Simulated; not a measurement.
# Ag2Hg2As2S6, a composed functional: a self-consistent calculation at fixed positions

Program: an electronic-structure code (development build), plane waves with its own PAW datasets. The cell is strained, with displaced atoms. It was generated, and needn't be a real material.

## Input

Lengths are in Å, energies in eV and positions fractional. Keys for the starting density, mixing and convergence are left out.

```yaml
crystal:
  lattice:
    - [-7.807306, 0.096556, -0.033058]
    - [-1.342567, -5.58974, 2.7762]
    - [-1.483492, 5.765271, 3.03945]
  atoms:
    - { symbol: Ag, position: [0.766598, 0.945477, 0.982332] }
    - { symbol: Ag, position: [0.229768, 0.972461, 0.942382] }
    - { symbol: Hg, position: [0.180048, 0.741043, 0.393945] }
    - { symbol: Hg, position: [0.715907, 0.340512, 0.716671] }
    - { symbol: As, position: [0.748594, 0.649363, 0.349909] }
    - { symbol: As, position: [0.239723, 0.3853, 0.663899] }
    - { symbol: S, position: [0.570516, 0.45936, 0.475292] }
    - { symbol: S, position: [0.095067, 0.436538, 0.431533] }
    - { symbol: S, position: [0.002483, 0.19258, 0.781659] }
    - { symbol: S, position: [0.539173, 0.745398, 0.184471] }
    - { symbol: S, position: [0.540586, 0.074127, 0.791715] }
    - { symbol: S, position: [0.042771, 0.779147, 0.046986] }
kpoints:
  mp_grid: { grid: [3, 4, 4], shift: [0.5, 0.0, 0.5] }
magnetization:
  spin_polarized: false
scf:
  occupations: { method: fermi_dirac, width: 0.1023 }
  lower_state_search: "off"
hamiltonian:
  pseudopotentials: { kind: paw }
  xc: { exchange: slater, correlation: none }
basis:
  ecutwfc: 420
```

## Result

- Free energy: -55660.0695 eV per cell, -4638.3391 eV per atom (its zero depends on the PAW datasets)
- Energy extrapolated to zero smearing: -55660.0634 eV per cell
- Valence electrons: 144
- k-points at the start of the run: 24
- Spin: not polarised

Electrons near each atom are the smooth valence density's integral over a sphere (radii in Å: Ag 1.40, Hg 1.40, As 1.40, S 1.32). The spheres may overlap, only waves up to 11 Å⁻¹ are summed, and the values aren't ionic charges.

| Atom | Electrons |
|---|---|
| Ag 1 | 17.95 |
| Ag 2 | 18.04 |
| Hg 3 | 18.66 |
| Hg 4 | 18.65 |
| As 5 | 13.89 |
| As 6 | 13.95 |
| S 7 | 5.24 |
| S 8 | 5.40 |
| S 9 | 5.24 |
| S 10 | 5.20 |
| S 11 | 5.15 |
| S 12 | 5.39 |

Long-wave Fourier components of the smooth valence density, as the integral over the cell of the density times exp(-iG·r), in electrons:

| h k l | d, Å | Re | Im |
|---|---|---|---|
| 1 0 0 | 7.037 | 8.30 | 1.85 |
| 0 1 -1 | 5.671 | 3.83 | -1.25 |
| 1 0 1 | 5.356 | -0.26 | 4.48 |
| 0 0 1 | 5.283 | 0.44 | 15.1 |
| 1 1 0 | 5.143 | 11.3 | 2.26 |
| 0 1 0 | 5.083 | 2.27 | 12.5 |
| 1 -1 1 | 4.419 | 6.47 | -2.57 |
| 1 1 -1 | 4.412 | -1.98 | -9.22 |
| 2 0 1 | 3.669 | -3.49 | 0.76 |
| 1 0 -1 | 3.599 | 1.41 | 10.9 |
| 2 1 0 | 3.596 | 2.10 | 1.28 |
| 1 -1 0 | 3.536 | -2.73 | -11.4 |
| 2 0 0 | 3.518 | -55.3 | -29.2 |
| 1 -1 2 | 3.260 | 25.7 | -6.15 |

This state isn't known to be the ground state.
